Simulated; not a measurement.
# Cd3Zr, PBE: a self-consistent calculation at fixed positions

Program: an electronic-structure code (development build), plane waves with its own PAW datasets. The cell is strained, with displaced atoms. It was generated, and needn't be a real material.

## Input

Lengths are in Å, energies in eV and positions fractional. Keys for the starting density, mixing and convergence are left out.

```yaml
crystal:
  lattice:
    - [4.538408, 0.006898, 0.00751]
    - [0.006898, 4.520794, 0.012833]
    - [0.007326, 0.012519, 4.404084]
  atoms:
    - { symbol: Cd, position: [0.964815, 0.489134, 0.482916] }
    - { symbol: Cd, position: [0.411182, 0.046567, 0.521135] }
    - { symbol: Cd, position: [0.509657, 0.45367, 0.055701] }
    - { symbol: Zr, position: [0.024979, 0.938058, 0.99527] }
kpoints:
  mp_grid: { grid: [4, 4, 4], shift: [0.0, 0.0, 0.0] }
magnetization:
  spin_polarized: false
scf:
  occupations: { method: fermi_dirac }
  lower_state_search: "off"
hamiltonian:
  pseudopotentials: { kind: paw }
  xc: pbe
basis:
  ecutwfc: 420
```

## Result

- Free energy: -28946.8301 eV per cell, -7236.7075 eV per atom (its zero depends on the PAW datasets)
- Energy extrapolated to zero smearing: -28946.7652 eV per cell
- Valence electrons: 72
- k-points at the start of the run: 36
- Spin: not polarised

Electrons near each atom are the smooth valence density's integral over a sphere (radii in Å: Cd 1.40, Zr 1.40). The spheres may overlap, only waves up to 11 Å⁻¹ are summed, and the values aren't ionic charges.

| Atom | Electrons |
|---|---|
| Cd 1 | 18.83 |
| Cd 2 | 18.87 |
| Cd 3 | 18.82 |
| Zr 4 | 9.90 |

Long-wave Fourier components of the smooth valence density, as its integral over the cell times exp(-iG·r), in electrons:

| h k l | d, Å | Re | Im |
|---|---|---|---|
| 1 0 0 | 4.538 | -6.01 | -5.49 |
| 0 1 0 | 4.521 | -8.66 | -7.38 |
| 0 0 1 | 4.404 | -8.79 | -4.95 |
| 1 1 0 | 3.208 | -7.26 | -3.08 |
| 1 -1 0 | 3.198 | -4.60 | -20.8 |
| 1 0 1 | 3.166 | -7.15 | 6.01 |
| 0 1 1 | 3.163 | -7.24 | 11.5 |
| 1 0 -1 | 3.155 | -10.4 | 2.16 |
| 0 1 -1 | 3.146 | -5.23 | -4.50 |
| 1 1 1 | 2.601 | 39.7 | 6.06 |
| 1 -1 -1 | 2.590 | 34.7 | 7.91 |
| 1 -1 1 | 2.586 | 33.9 | 0.86 |
| 1 1 -1 | 2.585 | 37.5 | 14.4 |
| 2 0 0 | 2.269 | 28.6 | 11.5 |

This state isn't known to be the ground state.
